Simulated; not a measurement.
# Sr6P8, r2SCAN: a self-consistent calculation at fixed positions

Program: an electronic-structure code (development build), plane waves with its own PAW datasets. The cell is strained, with displaced atoms. It was generated, and needn't be a real material.

## Input

Lengths are in Å, energies in eV and positions fractional. Keys for the starting density, mixing and convergence are left out.

```yaml
crystal:
  lattice:
    - [-7.213921, 0.001847, 2.964037]
    - [-0.046134, 0.011216, 5.81509]
    - [-0.018498, 8.576421, 2.92423]
  atoms:
    - { symbol: Sr, position: [0.996097, 0.247974, 0.002611] }
    - { symbol: Sr, position: [0.533033, 0.472744, 0.491362] }
    - { symbol: P, position: [0.867968, 0.79194, 0.033436] }
    - { symbol: P, position: [0.159257, 0.703428, 0.994021] }
    - { symbol: P, position: [0.634602, 0.938095, 0.517965] }
    - { symbol: P, position: [0.336177, 0.063673, 0.503176] }
    - { symbol: Sr, position: [0.495494, 0.16281, 0.161115] }
    - { symbol: Sr, position: [0.496264, 0.837361, 0.84325] }
    - { symbol: Sr, position: [0.992769, 0.920345, 0.669095] }
    - { symbol: Sr, position: [0.03307, 0.556015, 0.340223] }
    - { symbol: P, position: [0.309752, 0.470568, 0.850124] }
    - { symbol: P, position: [0.712645, 0.569395, 0.186488] }
    - { symbol: P, position: [0.181286, 0.085926, 0.31256] }
    - { symbol: P, position: [0.819092, 0.486617, 0.682234] }
kpoints:
  mp_grid: { grid: [3, 4, 2], shift: [0.0, 0.0, 0.0] }
magnetization:
  spin_polarized: false
scf:
  occupations: { method: gaussian, width: 0.0141 }
  lower_state_search: "off"
hamiltonian:
  pseudopotentials: { kind: paw }
  xc: r2scan
basis:
  ecutwfc: 500
```

## Result

- Free energy: -27417.7300 eV per cell, -1958.4093 eV per atom (its zero depends on the PAW datasets)
- Energy extrapolated to zero smearing: -27417.7300 eV per cell
- Valence electrons: 100
- k-points at the start of the run: 14
- Spin: not polarised

Electrons near each atom are the smooth valence density's integral over a sphere (radii in Å: Sr 1.40, P 1.39). The spheres may overlap, only waves up to 11 Å⁻¹ are summed, and the values aren't ionic charges.

| Atom | Electrons |
|---|---|
| Sr 1 | 8.10 |
| Sr 2 | 8.08 |
| P 3 | 4.94 |
| P 4 | 4.99 |
| P 5 | 4.69 |
| P 6 | 4.87 |
| Sr 7 | 8.09 |
| Sr 8 | 8.05 |
| Sr 9 | 8.05 |
| Sr 10 | 8.18 |
| P 11 | 4.73 |
| P 12 | 4.67 |
| P 13 | 4.75 |
| P 14 | 4.44 |

Long-wave Fourier components of the smooth valence density, as the integral over the cell of the density times exp(-iG·r), in electrons:

| h k l | d, Å | Re | Im |
|---|---|---|---|
| 0 0 1 | 8.571 | 1.31 | -1.23 |
| 1 0 0 | 7.190 | 1.25 | -0.53 |
| 1 0 -1 | 5.511 | 6.71 | -1.34 |
| 1 0 1 | 5.505 | 4.35 | -2.09 |
| 1 1 1 | 5.173 | 0.76 | 9.85 |
| 1 1 0 | 5.163 | -7.48 | -2.02 |
| 0 1 1 | 5.123 | -8.45 | 4.70 |
| 0 1 0 | 5.111 | -0.93 | 2.94 |
| 0 0 2 | 4.285 | 5.70 | -0.24 |
| 1 1 2 | 3.939 | 10.4 | -6.01 |
| 1 1 -1 | 3.926 | -6.82 | -10.8 |
| 0 1 2 | 3.917 | -6.46 | -12.0 |
| 0 1 -1 | 3.902 | 11.0 | -6.09 |
| 1 0 -2 | 3.683 | -11.2 | 1.50 |

This state isn't known to be the ground state.
